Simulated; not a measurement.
# Sb2AuSe2, ωPBEh: a self-consistent calculation at fixed positions

Program: an electronic-structure code (development build), plane waves with its own PAW datasets. The cell is a known structure type with other elements put in, at an estimated volume. It was generated, and needn't be a real material.

## Input

Lengths are in Å, energies in eV and positions fractional. Keys for the starting density, mixing and convergence are left out.

```yaml
crystal:
  lattice:
    - [2.007916, 3.477807, 0.0]
    - [-2.007916, 3.477807, 0.0]
    - [0.0, -2.318538, 9.601737]
  atoms:
    - { symbol: Sb, position: [0.39, 0.39, 0.17] }
    - { symbol: Sb, position: [0.5988, 0.5988, 0.7964] }
    - { symbol: Au, position: [0.208, 0.208, 0.624] }
    - { symbol: Se, position: [0.779, 0.779, 0.337] }
    - { symbol: Se, position: [0.9951, 0.9951, 0.9853] }
kpoints:
  mp_grid: { grid: [4, 4, 1], shift: [0, 0, 0] }
magnetization:
  spin_polarized: false
scf:
  occupations: { method: fermi_dirac, width: 0.0391 }
hamiltonian:
  pseudopotentials: { kind: paw }
  xc: wpbeh
basis:
  ecutwfc: 420
```

## Result

The hybrid ran on the mesh above. Its free energy and density were then corrected to a 5×5×2 mesh, by adding the change that a PBE run showed between the two meshes.

- Free energy: -37051.6575 eV per cell, -7410.3315 eV per atom (its zero depends on the PAW datasets)
- Valence electrons: 81
- k-points at the start of the run: 7
- Spin: not polarised

Electrons near each atom are the smooth valence density's integral over a sphere (radii in Å: Sb 1.40, Au 1.40, Se 1.40). The spheres may overlap, only waves up to 11 Å⁻¹ are summed, and the values aren't ionic charges.

| Atom | Electrons |
|---|---|
| Sb 1 | 12.87 |
| Sb 2 | 12.89 |
| Au 3 | 17.72 |
| Se 4 | 14.86 |
| Se 5 | 14.98 |

Long-wave Fourier components of the smooth valence density, as its integral over the cell times exp(-iG·r), in electrons:

| h k l | d, Å | Re | Im |
|---|---|---|---|
| 0 0 1 | 9.602 | 5.19 | 2.18 |
| 0 0 2 | 4.801 | -8.81 | -4.50 |
| 1 1 -1 | 3.453 | 1.86 | 1.18 |
| 0 1 0 | 3.453 | 1.85 | -1.18 |
| 1 0 0 | 3.453 | 1.85 | -1.18 |
| 1 1 0 | 3.381 | -5.49 | -1.24 |
| 0 1 -1 | 3.381 | -5.49 | 1.24 |
| 1 0 -1 | 3.381 | -5.49 | 1.24 |
| 0 0 3 | 3.201 | 14.6 | 5.86 |
| 1 1 -2 | 3.132 | 9.81 | -2.29 |
| 0 1 1 | 3.132 | 9.81 | 2.27 |
| 1 0 1 | 3.132 | 9.81 | 2.27 |
| 1 1 1 | 2.977 | 47.5 | 8.36 |
| 0 1 -2 | 2.977 | 47.5 | -8.35 |

This state isn't known to be the ground state.
